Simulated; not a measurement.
# F4Ge, a composed functional: a self-consistent calculation at fixed positions

Program: an electronic-structure code (development build), plane waves with its own PAW datasets. The cell matches entry 1530188 of the Crystallography Open Database, at 0.965 times its volume per atom.

## Input

Lengths are in Å, energies in eV and positions fractional. Keys for the starting density, mixing and convergence are left out.

```yaml
crystal:
  lattice:
    - [-2.71002384, 2.71002384, 2.71002384]
    - [2.71002384, -2.71002384, 2.71002384]
    - [2.71002384, 2.71002384, -2.71002384]
  atoms:
    - { symbol: F, position: [0.3496, 0.3496, 0.3496] }
    - { symbol: F, position: [0.6504, 0.0, 0.0] }
    - { symbol: F, position: [0.0, 0.0, 0.6504] }
    - { symbol: F, position: [0.0, 0.6504, 0.0] }
    - { symbol: Ge, position: [0.0, 0.0, 0.0] }
kpoints:
  mp_grid: { grid: [5, 5, 5], shift: [0.5, 0.5, 0.5] }
magnetization:
  spin_polarized: false
scf:
  occupations: { method: gaussian, width: 0.0138 }
  lower_state_search: "off"
hamiltonian:
  pseudopotentials: { kind: paw }
  xc:
    exchange: { pbe: { weight: 1.0, kappa: 0.47, mu: 0.2768 } }
    correlation: lyp
basis:
  ecutwfc: 420
```

## Result

- Free energy: -7554.6399 eV per cell, -1510.9280 eV per atom (its zero depends on the PAW datasets)
- Energy extrapolated to zero smearing: -7554.6399 eV per cell
- Valence electrons: 42
- k-points at the start of the run: 10
- Spin: not polarised

Electrons near each atom are the smooth valence density's integral over a sphere (radii in Å: F 0.96, Ge 1.40). The spheres may overlap, only waves up to 11 Å⁻¹ are summed, and the values aren't ionic charges.

| Atom | Electrons |
|---|---|
| F 1 | 6.79 |
| F 2 | 6.79 |
| F 3 | 6.79 |
| F 4 | 6.79 |
| Ge 5 | 16.62 |

Long-wave Fourier components of the smooth valence density, as its integral over the cell times exp(-iG·r), in electrons:

| h k l | d, Å | Re | Im |
|---|---|---|---|
| 0 0 1 | 3.833 | 15.4 | 0.00 |
| 0 1 0 | 3.833 | 15.4 | 0.00 |
| 0 1 -1 | 3.833 | 15.4 | 0.00 |
| 1 0 0 | 3.833 | 15.4 | 0.00 |
| 1 0 -1 | 3.833 | 15.4 | 0.00 |
| 1 -1 0 | 3.833 | 15.4 | 0.00 |
| 1 1 -1 | 2.710 | -3.03 | 0.00 |
| 1 -1 1 | 2.710 | -3.03 | 0.00 |
| 1 -1 -1 | 2.710 | -3.03 | 0.00 |
| 0 2 -1 | 2.213 | 5.79 | -11.4 |
| 1 1 0 | 2.213 | 5.79 | 11.4 |
| 1 1 -2 | 2.213 | 5.79 | 11.4 |
| 2 0 -1 | 2.213 | 5.79 | -11.4 |
| 0 1 1 | 2.213 | 5.79 | 11.4 |

This state isn't known to be the ground state.
